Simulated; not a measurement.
# Cl4Fe2F2O6, r2SCAN: a self-consistent calculation at fixed positions

Program: an electronic-structure code (development build), plane waves with its own PAW datasets. The cell is a known structure type with other elements put in, then strained and with its atoms displaced. It was generated, and needn't be a real material.

## Input

Lengths are in Å, energies in eV and positions fractional. Keys for the starting density, mixing and convergence are left out.

```yaml
crystal:
  lattice:
    - [3.729095, 0.003534, 0.023669]
    - [0.003534, 3.738704, 0.007352]
    - [0.080652, 0.025052, 12.920331]
  atoms:
    - { symbol: Cl, position: [0.203574, 0.237576, 0.102641] }
    - { symbol: Cl, position: [0.757281, 0.775186, 0.86351] }
    - { symbol: Cl, position: [0.280088, 0.238413, 0.39565] }
    - { symbol: Cl, position: [0.779904, 0.795067, 0.608086] }
    - { symbol: Fe, position: [0.745808, 0.707859, 0.268693] }
    - { symbol: Fe, position: [0.289967, 0.240903, 0.735507] }
    - { symbol: F, position: [0.751665, 0.745732, 0.068678] }
    - { symbol: F, position: [0.284132, 0.277555, 0.946793] }
    - { symbol: O, position: [0.276621, 0.770476, 0.243414] }
    - { symbol: O, position: [0.777752, 0.234882, 0.254763] }
    - { symbol: O, position: [0.769645, 0.297726, 0.765081] }
    - { symbol: O, position: [0.250736, 0.749097, 0.734043] }
    - { symbol: O, position: [0.761601, 0.738667, 0.419229] }
    - { symbol: O, position: [0.222853, 0.185231, 0.557591] }
kpoints:
  mp_grid: { grid: [5, 5, 2], shift: [0.0, 0.0, 0.0] }
magnetization:
  spin_polarized: false
scf:
  occupations: { method: fermi_dirac, width: 0.1088 }
  lower_state_search: "off"
hamiltonian:
  pseudopotentials: { kind: paw }
  xc: r2scan
basis:
  ecutwfc: 500
```

## Result

- Free energy: -18310.2623 eV per cell, -1307.8759 eV per atom (its zero depends on the PAW datasets)
- Energy extrapolated to zero smearing: -18309.9560 eV per cell
- Valence electrons: 110
- k-points at the start of the run: 26
- Spin: not polarised

Electrons near each atom are the smooth valence density's integral over a sphere (radii in Å: Cl 1.28, Fe 1.40, F 0.96, O 0.95). The spheres may overlap, only waves up to 11 Å⁻¹ are summed, and the values aren't ionic charges.

| Atom | Electrons |
|---|---|
| Cl 1 | 5.77 |
| Cl 2 | 5.89 |
| Cl 3 | 5.89 |
| Cl 4 | 5.92 |
| Fe 5 | 16.58 |
| Fe 6 | 16.26 |
| F 7 | 6.52 |
| F 8 | 6.53 |
| O 9 | 5.52 |
| O 10 | 5.55 |
| O 11 | 5.51 |
| O 12 | 5.54 |
| O 13 | 5.31 |
| O 14 | 5.26 |

Long-wave Fourier components of the smooth valence density, as its integral over the cell times exp(-iG·r), in electrons:

| h k l | d, Å | Re | Im |
|---|---|---|---|
| 0 0 1 | 12.919 | -1.83 | -0.26 |
| 0 0 2 | 6.460 | -30.2 | 0.76 |
| 0 0 3 | 4.306 | 8.72 | -3.37 |
| 0 1 0 | 3.739 | -0.01 | 0.33 |
| 1 0 0 | 3.729 | -1.48 | 0.90 |
| 0 1 1 | 3.595 | 18.4 | 1.45 |
| 1 0 1 | 3.595 | 21.0 | -2.08 |
| 0 1 -1 | 3.588 | -24.0 | -4.21 |
| 1 0 -1 | 3.571 | -22.6 | 2.07 |
| 1 0 2 | 3.247 | -3.42 | -5.83 |
| 0 1 2 | 3.241 | 1.78 | -6.18 |
| 0 1 -2 | 3.230 | 4.59 | 0.80 |
| 0 0 4 | 3.230 | 24.4 | -4.02 |
| 1 0 -2 | 3.212 | 8.84 | -0.86 |

This state isn't known to be the ground state.
